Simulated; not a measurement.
# Be2O2, a composed functional: a self-consistent calculation at fixed positions

Program: an electronic-structure code (development build), plane waves with its own PAW datasets. The cell is a slab in vacuum. It was generated, and needn't be a real material.

## Input

Lengths are in Å, energies in eV and positions fractional. Keys for the starting density, mixing and convergence are left out.

```yaml
crystal:
  lattice:
    - [4.950881, 0.0, 0.0]
    - [-1.865369, 4.109343, 0.0]
    - [0.0, 0.0, 12.694764]
  atoms:
    - { symbol: Be, position: [0.914113, 0.701528, 0.082405] }
    - { symbol: Be, position: [0.46449, 0.809283, 0.031978] }
    - { symbol: O, position: [0.366491, 0.425937, 0.023429] }
    - { symbol: O, position: [0.831332, 0.988435, 0.076671] }
kpoints:
  mp_grid: { grid: [4, 5, 1], shift: [0.0, 0.0, 0.0] }
magnetization:
  spin_polarized: false
scf:
  occupations: { method: fermi_dirac }
  lower_state_search: "off"
hamiltonian:
  pseudopotentials: { kind: paw }
  xc:
    exchange: { pbe: { weight: 1.0, kappa: 0.782, mu: 0.1769 } }
    correlation: pbe
basis:
  ecutwfc: 420
```

## Result

- Free energy: -1307.0777 eV per cell, -326.7694 eV per atom (its zero depends on the PAW datasets)
- Energy extrapolated to zero smearing: -1307.0520 eV per cell
- Valence electrons: 16
- k-points at the start of the run: 11
- Spin: not polarised

Electrons near each atom are the smooth valence density's integral over a sphere (radii in Å: Be 1.31, O 0.95). The spheres may overlap, only waves up to 11 Å⁻¹ are summed, and the values aren't ionic charges.

| Atom | Electrons |
|---|---|
| Be 1 | 2.24 |
| Be 2 | 2.51 |
| O 3 | 5.45 |
| O 4 | 5.63 |

Long-wave Fourier components of the smooth valence density, as its integral over the cell times exp(-iG·r), in electrons:

| h k l | d, Å | Re | Im |
|---|---|---|---|
| 0 0 1 | 12.695 | 14.5 | -4.85 |
| 0 0 2 | 6.347 | 10.7 | -8.04 |
| 1 0 0 | 4.508 | -1.11 | 0.95 |
| 1 0 1 | 4.248 | 0.37 | -0.40 |
| 1 0 -1 | 4.248 | -3.15 | 1.18 |
| 0 0 3 | 4.232 | 6.15 | -8.88 |
| 0 1 0 | 4.109 | 0.61 | -0.58 |
| 1 -1 0 | 3.959 | 7.82 | 6.48 |
| 0 1 1 | 3.910 | 0.34 | -2.49 |
| 0 1 -1 | 3.910 | -0.23 | 1.04 |
| 1 -1 1 | 3.780 | 9.44 | 3.76 |
| 1 -1 -1 | 3.780 | 5.05 | 7.94 |
| 1 0 2 | 3.675 | 0.72 | -2.19 |
| 1 0 -2 | 3.675 | -4.83 | 0.16 |

This state isn't known to be the ground state.
